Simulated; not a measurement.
# Er2As4Mn2, r2SCAN: a self-consistent calculation at fixed positions

Program: an electronic-structure code (development build), plane waves with its own PAW datasets. The cell is a known structure type with other elements put in, at an estimated volume. It was generated, and needn't be a real material.

## Input

Lengths are in Å, energies in eV and positions fractional. Keys for the starting density, mixing and convergence are left out.

```yaml
crystal:
  lattice:
    - [3.82349697, 0.0, 0.0]
    - [0.0, 3.82349697, 0.0]
    - [0.0, 0.0, 9.69674585]
  atoms:
    - { symbol: Er, position: [0.25, 0.25, 0.23673] }
    - { symbol: Er, position: [0.75, 0.75, 0.76327] }
    - { symbol: As, position: [0.75, 0.25, 0.0] }
    - { symbol: As, position: [0.25, 0.75, 0.0] }
    - { symbol: As, position: [0.75, 0.75, 0.33681] }
    - { symbol: As, position: [0.25, 0.25, 0.66319] }
    - { symbol: Mn, position: [0.75, 0.25, 0.5] }
    - { symbol: Mn, position: [0.25, 0.75, 0.5] }
kpoints:
  mp_grid: { grid: [5, 5, 2], shift: [0.0, 0.0, 0.5] }
magnetization:
  spin_polarized: false
scf:
  occupations: { method: fermi_dirac, width: 0.1054 }
  lower_state_search: standard
hamiltonian:
  pseudopotentials: { kind: paw }
  xc: r2scan
basis:
  ecutwfc: 500
```

## Result

- Free energy: -51464.6640 eV per cell, -6433.0830 eV per atom (its zero depends on the PAW datasets)
- Energy extrapolated to zero smearing: -51464.2038 eV per cell
- Valence electrons: 134
- k-points at the start of the run: 25 (the crystal's symmetry wasn't imposed)
- Spin: not polarised

Electrons near each atom are the smooth valence density's integral over a sphere (radii in Å: Er 1.40, As 1.40, Mn 1.40). The spheres may overlap, only waves up to 11 Å⁻¹ are summed, and the values aren't ionic charges.

| Atom | Electrons |
|---|---|
| Er 1 | 20.08 |
| Er 2 | 20.08 |
| As 3 | 14.15 |
| As 4 | 14.15 |
| As 5 | 14.46 |
| As 6 | 14.46 |
| Mn 7 | 14.72 |
| Mn 8 | 14.72 |

Long-wave Fourier components of the smooth valence density, as its integral over the cell times exp(-iG·r), in electrons:

| h k l | d, Å | Re | Im |
|---|---|---|---|
| 0 0 1 | 9.697 | -11.5 | 0.00 |
| 0 0 2 | 4.848 | 3.30 | 0.00 |
| 0 1 1 | 3.557 | -12.9 | 0.00 |
| 0 1 -1 | 3.557 | 12.9 | 0.00 |
| 1 0 1 | 3.557 | -12.9 | 0.00 |
| 1 0 -1 | 3.557 | 12.9 | 0.00 |
| 0 0 3 | 3.232 | 12.7 | 0.00 |
| 0 1 2 | 3.002 | -22.7 | 0.00 |
| 0 1 -2 | 3.002 | 22.7 | 0.00 |
| 1 0 2 | 3.002 | -22.7 | 0.00 |
| 1 0 -2 | 3.002 | 22.7 | 0.00 |
| 1 1 0 | 2.704 | -7.60 | 0.00 |
| 1 -1 0 | 2.704 | 7.60 | 0.00 |
| 1 1 1 | 2.604 | 6.61 | 0.00 |

This state isn't known to be the ground state.
